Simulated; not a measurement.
# Mg4Li8Pb4, PBE: a self-consistent calculation at fixed positions

Program: an electronic-structure code (development build), plane waves with its own PAW datasets. The cell is a crystal's, with a point defect. It was generated, and needn't be a real material.

## Input

Lengths are in Å, energies in eV and positions fractional. Keys for the starting density, mixing and convergence are left out.

```yaml
crystal:
  lattice:
    - [-3.464803, 6.929849, 3.464519]
    - [3.466342, -3.466831, 6.934389]
    - [3.465831, 3.465615, -0.000352]
  atoms:
    - { symbol: Mg, position: [0.005812, 0.994422, 0.98807] }
    - { symbol: Mg, position: [0.991454, 0.494767, 0.488456] }
    - { symbol: Li, position: [0.484034, 0.743641, 0.750387] }
    - { symbol: Mg, position: [0.518303, 0.260236, 0.227527] }
    - { symbol: Pb, position: [0.238288, 0.383792, 0.876486] }
    - { symbol: Pb, position: [0.243886, 0.877449, 0.376652] }
    - { symbol: Pb, position: [0.751971, 0.121607, 0.6136] }
    - { symbol: Pb, position: [0.760091, 0.633247, 0.12777] }
    - { symbol: Li, position: [0.127854, 0.189657, 0.442214] }
    - { symbol: Li, position: [0.122755, 0.689134, 0.931176] }
    - { symbol: Li, position: [0.622622, 0.942309, 0.191718] }
    - { symbol: Mg, position: [0.626002, 0.430877, 0.68134] }
    - { symbol: Li, position: [0.374955, 0.56197, 0.307262] }
    - { symbol: Li, position: [0.368545, 0.054536, 0.796982] }
    - { symbol: Li, position: [0.875944, 0.319404, 0.054003] }
    - { symbol: Li, position: [0.869996, 0.81455, 0.567432] }
kpoints:
  mp_grid: { grid: [3, 2, 4], shift: [0.0, 0.5, 0.0] }
magnetization:
  spin_polarized: false
scf:
  occupations: { method: fermi_dirac }
  lower_state_search: "off"
hamiltonian:
  pseudopotentials: { kind: paw }
  xc: pbe
basis:
  ecutwfc: 420
```

## Result

- Free energy: -56962.1696 eV per cell, -3560.1356 eV per atom (its zero depends on the PAW datasets)
- Energy extrapolated to zero smearing: -56962.0887 eV per cell
- Valence electrons: 120
- k-points at the start of the run: 12
- Spin: not polarised

Electrons near each atom are the smooth valence density's integral over a sphere (radii in Å: Mg 1.40, Li 1.40, Pb 1.40). The spheres may overlap, only waves up to 11 Å⁻¹ are summed, and the values aren't ionic charges.

| Atom | Electrons |
|---|---|
| Mg 1 | 8.79 |
| Mg 2 | 8.81 |
| Li 3 | 2.46 |
| Mg 4 | 8.83 |
| Pb 5 | 12.09 |
| Pb 6 | 12.08 |
| Pb 7 | 12.09 |
| Pb 8 | 12.11 |
| Li 9 | 2.64 |
| Li 10 | 2.67 |
| Li 11 | 2.60 |
| Mg 12 | 8.93 |
| Li 13 | 2.60 |
| Li 14 | 2.61 |
| Li 15 | 2.68 |
| Li 16 | 2.65 |

Long-wave Fourier components of the smooth valence density, as the integral over the cell of the density times exp(-iG·r), in electrons:

| h k l | d, Å | Re | Im |
|---|---|---|---|
| 0 1 0 | 8.363 | -6.38 | -8.43 |
| 1 0 0 | 8.002 | 4.43 | 5.59 |
| 1 -1 0 | 6.361 | 0.81 | -12.7 |
| 1 1 0 | 5.336 | 6.77 | 4.16 |
| 0 0 1 | 4.687 | -2.28 | -0.84 |
| 1 0 1 | 4.686 | -0.40 | -0.69 |
| 0 2 0 | 4.181 | 10.7 | 6.86 |
| 1 -1 1 | 4.180 | 8.59 | 3.97 |
| 0 1 1 | 4.180 | 8.83 | -2.43 |
| 1 -2 0 | 4.003 | -11.9 | 2.69 |
| 0 1 -1 | 4.003 | -13.2 | 4.94 |
| 1 1 1 | 4.002 | -12.8 | 7.94 |
| 2 0 0 | 4.001 | -13.1 | -7.61 |
| 2 -1 0 | 3.882 | 4.95 | 9.86 |

This state isn't known to be the ground state.
